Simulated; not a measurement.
# In2F6, a composed functional: a self-consistent calculation at fixed positions

Program: an electronic-structure code (development build), plane waves with its own PAW datasets. The cell matches entry 1535574 of the Crystallography Open Database, at 1.033 times its volume per atom.

## Input

Lengths are in Å, energies in eV and positions fractional. Keys for the starting density, mixing and convergence are left out.

```yaml
crystal:
  lattice:
    - [2.73469445, 1.57887751, 4.84484156]
    - [-2.73469445, 1.57887751, 4.84484156]
    - [0.0, -3.15775501, 4.84484156]
  atoms:
    - { symbol: In, position: [0.0, 0.0, 0.0] }
    - { symbol: In, position: [0.5, 0.5, 0.5] }
    - { symbol: F, position: [0.8584, 0.6416, 0.25] }
    - { symbol: F, position: [0.25, 0.8584, 0.6416] }
    - { symbol: F, position: [0.6416, 0.25, 0.8584] }
    - { symbol: F, position: [0.1416, 0.3584, 0.75] }
    - { symbol: F, position: [0.75, 0.1416, 0.3584] }
    - { symbol: F, position: [0.3584, 0.75, 0.1416] }
kpoints:
  mp_grid: { grid: [4, 4, 4], shift: [0.0, 0.0, 0.0] }
magnetization:
  spin_polarized: false
scf:
  occupations: { method: fermi_dirac }
  lower_state_search: "off"
hamiltonian:
  pseudopotentials: { kind: paw }
  xc:
    exchange: { pbe: { weight: 1.0, kappa: 0.508, mu: 0.1382 } }
    correlation: pbe
basis:
  ecutwfc: 420
```

## Result

- Free energy: -15850.3140 eV per cell, -1981.2892 eV per atom (its zero depends on the PAW datasets)
- Energy extrapolated to zero smearing: -15850.3140 eV per cell
- Valence electrons: 68
- k-points at the start of the run: 13
- Spin: not polarised

Electrons near each atom are the smooth valence density's integral over a sphere (radii in Å: In 1.40, F 0.96). The spheres may overlap, only waves up to 11 Å⁻¹ are summed, and the values aren't ionic charges.

| Atom | Electrons |
|---|---|
| In 1 | 11.67 |
| In 2 | 11.67 |
| F 3 | 6.71 |
| F 4 | 6.71 |
| F 5 | 6.71 |
| F 6 | 6.71 |
| F 7 | 6.71 |
| F 8 | 6.71 |

Long-wave Fourier components of the smooth valence density, as its integral over the cell times exp(-iG·r), in electrons:

| h k l | d, Å | Re | Im |
|---|---|---|---|
| 1 0 1 | 3.968 | 24.7 | 0.00 |
| 0 1 1 | 3.968 | 24.7 | 0.00 |
| 1 1 0 | 3.968 | 24.7 | 0.00 |
| 1 1 2 | 2.883 | 8.49 | 0.00 |
| 2 1 1 | 2.883 | 8.49 | 0.00 |
| 1 2 1 | 2.883 | 8.49 | 0.00 |
| 1 -1 0 | 2.735 | -0.12 | 0.00 |
| 1 0 -1 | 2.735 | -0.12 | 0.00 |
| 0 1 -1 | 2.735 | -0.12 | 0.00 |
| 2 2 2 | 2.422 | -16.2 | 0.00 |
| 2 0 1 | 2.381 | 21.0 | 0.00 |
| 0 1 2 | 2.381 | 21.0 | 0.00 |
| 0 2 1 | 2.381 | -21.0 | 0.00 |
| 1 0 2 | 2.381 | -21.0 | 0.00 |

This state isn't known to be the ground state.
